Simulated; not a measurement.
# PtBa, a composed functional: a self-consistent calculation at fixed positions

Program: an electronic-structure code (development build), plane waves with its own PAW datasets. The system is an isolated atom, molecule or cluster in a periodic box.

## Input

Lengths are in Å, energies in eV and positions fractional. Keys for the starting density, mixing and convergence are left out.

```yaml
crystal:
  lattice:
    - [13.824073, 0.0, 0.0]
    - [0.0, 13.824073, 0.0]
    - [0.0, 0.0, 13.824073]
  atoms:
    - { symbol: Pt, position: [0.5, 0.5, 0.362163448], spin: 1.0 }
    - { symbol: Ba, position: [0.5, 0.5, 0.637836552], spin: 1.0 }
kpoints:
  mp_grid: { grid: [1, 1, 1], shift: [0.0, 0.0, 0.0] }
magnetization:
  spin_polarized: true
scf:
  occupations: { method: fermi_dirac }
hamiltonian:
  pseudopotentials: { kind: paw }
  xc: { exchange: rpw86, correlation: vwn5 }
basis:
  ecutwfc: 420
```

## Result

- Free energy: -18761.4581 eV per cell, -9380.7290 eV per atom (its zero depends on the PAW datasets)
- Energy extrapolated to zero smearing: -18761.3065 eV per cell
- Valence electrons: 28
- k-points at the start of the run: 1
- Spin: collinear
- Total spin moment of the cell: about 0.8 μB

Electrons near each atom are the smooth valence density's integral over a sphere (radii in Å: Pt 1.40, Ba 1.40). The spheres may overlap, only waves up to 11 Å⁻¹ are summed, and the values aren't ionic charges. The spin moments are the program's own, from other spheres that don't overlap.

| Atom | Electrons | Spin moment, μB |
|---|---|---|
| Pt 1 | 16.54 | 0.73 |
| Ba 2 | 7.21 | -0.01 |

Long-wave Fourier components of the smooth valence density, as its integral over the cell times exp(-iG·r), in electrons:

| h k l | d, Å | Re | Im |
|---|---|---|---|
| 0 0 1 | 13.824 | -17.5 | -6.98 |
| 0 1 0 | 13.824 | -26.9 | 0.00 |
| 1 0 0 | 13.824 | -26.9 | 0.00 |
| 0 1 1 | 9.775 | 16.8 | 6.95 |
| 0 1 -1 | 9.775 | 16.8 | -6.95 |
| 1 0 1 | 9.775 | 16.8 | 6.95 |
| 1 0 -1 | 9.775 | 16.8 | -6.95 |
| 1 1 0 | 9.775 | 25.8 | 0.00 |
| 1 -1 0 | 9.775 | 25.8 | 0.00 |
| 1 1 1 | 7.981 | -16.2 | -6.91 |
| 1 1 -1 | 7.981 | -16.2 | 6.91 |
| 1 -1 1 | 7.981 | -16.2 | -6.91 |
| 1 -1 -1 | 7.981 | -16.2 | 6.91 |
| 0 0 2 | 6.912 | -3.70 | 9.06 |

This state isn't known to be the ground state.
